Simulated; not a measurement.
# O4H2Be2, a composed functional: a self-consistent calculation at fixed positions

Program: an electronic-structure code (development build), plane waves with its own PAW datasets. The cell is a known structure type with other elements put in, then strained and with its atoms displaced. It was generated, and needn't be a real material.

## Input

Lengths are in Å, energies in eV and positions fractional. Keys for the starting density, mixing and convergence are left out.

```yaml
crystal:
  lattice:
    - [4.750814, 0.02886, -0.051961]
    - [0.025656, 4.371073, -0.051289]
    - [-0.031594, -0.035081, 2.886686]
  atoms:
    - { symbol: O, position: [0.613659, 0.985839, 0.962203] }
    - { symbol: O, position: [0.123843, 0.025489, 0.507738] }
    - { symbol: H, position: [0.467954, 0.201613, 0.009131] }
    - { symbol: H, position: [0.991096, 0.832835, 0.473837] }
    - { symbol: Be, position: [0.014287, 0.2384, 0.017379] }
    - { symbol: Be, position: [0.500885, 0.750649, 0.51582] }
    - { symbol: O, position: [0.310788, 0.491901, 0.010271] }
    - { symbol: O, position: [0.801912, 0.514498, 0.53813] }
kpoints:
  mp_grid: { grid: [3, 3, 4], shift: [0, 0, 0] }
magnetization:
  spin_polarized: false
scf:
  occupations: { method: methfessel_paxton, width: 0.0713 }
hamiltonian:
  pseudopotentials: { kind: paw }
  xc:
    exchange: pbe
    correlation: pbe
    exx: { coeff: 0.271, omega: 0.171 }
basis:
  ecutwfc: 420
```

## Result

The hybrid ran on the mesh above. Its free energy and density were then corrected to a 4×4×6 mesh, by adding the change that a PBE run showed between the two meshes.

- Free energy: -2482.5420 eV per cell, -310.3178 eV per atom (its zero depends on the PAW datasets)
- Valence electrons: 30
- k-points at the start of the run: 19
- Spin: not polarised

Electrons near each atom are the smooth valence density's integral over a sphere (radii in Å: O 0.95, H 0.66, Be 1.31). The spheres may overlap, only waves up to 11 Å⁻¹ are summed, and the values aren't ionic charges.

| Atom | Electrons |
|---|---|
| O 1 | 5.69 |
| O 2 | 5.84 |
| H 3 | 0.71 |
| H 4 | 0.86 |
| Be 5 | 2.49 |
| Be 6 | 2.61 |
| O 7 | 5.50 |
| O 8 | 5.46 |

Long-wave Fourier components of the smooth valence density, as its integral over the cell times exp(-iG·r), in electrons:

| h k l | d, Å | Re | Im |
|---|---|---|---|
| 1 0 0 | 4.750 | -0.51 | -0.38 |
| 0 1 0 | 4.370 | 0.73 | -0.24 |
| 1 1 0 | 3.235 | -1.41 | -1.01 |
| 1 -1 0 | 3.197 | 1.84 | 0.46 |
| 0 0 1 | 2.886 | -0.19 | 1.91 |
| 1 0 -1 | 2.490 | -7.05 | -1.74 |
| 1 0 1 | 2.443 | -10.0 | -2.29 |
| 0 1 -1 | 2.435 | -0.10 | -1.05 |
| 0 1 1 | 2.382 | -0.33 | -0.26 |
| 2 0 0 | 2.375 | -3.82 | -2.68 |
| 1 1 -1 | 2.189 | -3.30 | 11.6 |
| 0 2 0 | 2.185 | 12.4 | -0.66 |
| 1 -1 1 | 2.145 | -2.64 | 9.44 |
| 1 -1 -1 | 2.139 | -3.44 | 10.9 |

This state isn't known to be the ground state.
